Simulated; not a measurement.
# ZrK2B2O5, r2SCAN: a self-consistent calculation at fixed positions

Program: an electronic-structure code (development build), plane waves with its own PAW datasets. The cell is a crystal's, with a point defect. It was generated, and needn't be a real material.

## Input

Lengths are in Å, energies in eV and positions fractional. Keys for the starting density, mixing and convergence are left out.

```yaml
crystal:
  lattice:
    - [2.785369, 4.564066, -0.031984]
    - [-2.531146, 4.417289, 0.060514]
    - [-0.18698, -2.975579, 5.871553]
  atoms:
    - { symbol: Zr, position: [0.015354, 0.998779, 0.98517] }
    - { symbol: K, position: [0.224655, 0.202488, 0.619373] }
    - { symbol: K, position: [0.787499, 0.77672, 0.383644] }
    - { symbol: B, position: [0.392503, 0.419602, 0.198619] }
    - { symbol: B, position: [0.584261, 0.587254, 0.78297] }
    - { symbol: O, position: [0.243178, 0.278227, 0.198453] }
    - { symbol: O, position: [0.6965, 0.253079, 0.224525] }
    - { symbol: O, position: [0.245013, 0.697042, 0.194337] }
    - { symbol: O, position: [0.750691, 0.745824, 0.792699] }
    - { symbol: O, position: [0.731373, 0.296053, 0.77609] }
kpoints:
  mp_grid: { grid: [4, 4, 3], shift: [0.0, 0.0, 0.5] }
magnetization:
  spin_polarized: false
scf:
  occupations: { method: fermi_dirac }
  lower_state_search: "off"
hamiltonian:
  pseudopotentials: { kind: paw }
  xc: r2scan
total_charge: -2
basis:
  ecutwfc: 500
```

## Result

- Free energy: -10426.7491 eV per cell, -1042.6749 eV per atom (its zero depends on the PAW datasets)
- Energy extrapolated to zero smearing: -10426.6817 eV per cell
- Valence electrons: 68
- k-points at the start of the run: 26
- Spin: not polarised

Electrons near each atom are the smooth valence density's integral over a sphere (radii in Å: Zr 1.40, K 1.40, B 1.15, O 0.95). The spheres may overlap, only waves up to 11 Å⁻¹ are summed, and the values aren't ionic charges.

| Atom | Electrons |
|---|---|
| Zr 1 | 10.58 |
| K 2 | 7.96 |
| K 3 | 7.97 |
| B 4 | 6.30 |
| B 5 | 4.58 |
| O 6 | 6.05 |
| O 7 | 5.91 |
| O 8 | 6.13 |
| O 9 | 5.91 |
| O 10 | 6.06 |

Long-wave Fourier components of the smooth valence density, as its integral over the cell times exp(-iG·r), in electrons:

| h k l | d, Å | Re | Im |
|---|---|---|---|
| 0 0 1 | 5.878 | 6.96 | -3.96 |
| 1 0 0 | 4.498 | 5.63 | 3.74 |
| 0 1 0 | 4.358 | 3.51 | -4.58 |
| 1 1 -1 | 4.339 | 5.39 | 3.93 |
| 1 0 -1 | 4.184 | 13.5 | -2.27 |
| 1 1 0 | 4.010 | 2.81 | 2.15 |
| 0 1 -1 | 3.927 | 3.04 | -2.55 |
| 0 1 1 | 3.189 | 3.38 | 1.62 |
| 1 0 1 | 3.168 | -4.03 | -0.29 |
| 1 1 -2 | 3.132 | 0.78 | -1.46 |
| 0 0 2 | 2.939 | -15.0 | -2.54 |
| 1 0 -2 | 2.855 | 26.6 | -6.80 |
| 1 1 1 | 2.783 | 20.8 | -2.51 |
| 0 1 -2 | 2.723 | 21.3 | 3.12 |

This state isn't known to be the ground state.
